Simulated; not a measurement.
# Y2S2, PBE: a self-consistent calculation at fixed positions

Program: an electronic-structure code (development build), plane waves with its own PAW datasets. The cell is a known structure type with other elements put in, at an estimated volume. It was generated, and needn't be a real material.

## Input

Lengths are in Å, energies in eV and positions fractional. Keys for the starting density, mixing and convergence are left out.

```yaml
crystal:
  lattice:
    - [4.273845, 0.0, 0.0]
    - [2.136923, -5.914144, 0.0]
    - [0.0, 0.0, -4.303725]
  atoms:
    - { symbol: "Y", position: [0.12, 0.76, 0.75] }
    - { symbol: "Y", position: [0.88, 0.24, 0.25] }
    - { symbol: S, position: [0.349, 0.302, 0.75] }
    - { symbol: S, position: [0.651, 0.698, 0.25] }
kpoints:
  mp_grid: { grid: [5, 3, 4], shift: [0.5, 0.0, 0.0] }
magnetization:
  spin_polarized: false
scf:
  occupations: { method: fermi_dirac }
  lower_state_search: "off"
hamiltonian:
  pseudopotentials: { kind: paw }
  xc: pbe
basis:
  ecutwfc: 420
```

## Result

- Free energy: -9507.2504 eV per cell, -2376.8126 eV per atom (its zero depends on the PAW datasets)
- Energy extrapolated to zero smearing: -9507.1848 eV per cell
- Valence electrons: 34
- k-points at the start of the run: 24
- Spin: not polarised

Electrons near each atom are the smooth valence density's integral over a sphere (radii in Å: Y 1.40, S 1.32). The spheres may overlap, only waves up to 11 Å⁻¹ are summed, and the values aren't ionic charges.

| Atom | Electrons |
|---|---|
| Y 1 | 8.75 |
| Y 2 | 8.75 |
| S 3 | 5.28 |
| S 4 | 5.28 |

Long-wave Fourier components of the smooth valence density, as its integral over the cell times exp(-iG·r), in electrons:

| h k l | d, Å | Re | Im |
|---|---|---|---|
| 0 1 0 | 5.914 | -2.07 | 0.00 |
| 1 0 0 | 4.019 | 5.57 | 0.00 |
| 1 1 0 | 4.019 | 5.57 | 0.00 |
| 0 1 1 | 3.480 | -5.73 | 0.00 |
| 0 1 -1 | 3.480 | 5.73 | 0.00 |
| 0 2 0 | 2.957 | -14.0 | 0.00 |
| 1 1 1 | 2.938 | -11.2 | 0.00 |
| 1 1 -1 | 2.938 | 11.2 | 0.00 |
| 1 0 1 | 2.938 | 11.2 | 0.00 |
| 1 0 -1 | 2.938 | -11.2 | 0.00 |
| 1 2 0 | 2.898 | -1.58 | 0.00 |
| 1 -1 0 | 2.898 | -1.58 | 0.00 |
| 0 2 1 | 2.437 | -2.90 | 0.00 |
| 0 2 -1 | 2.437 | 2.90 | 0.00 |

This state isn't known to be the ground state.
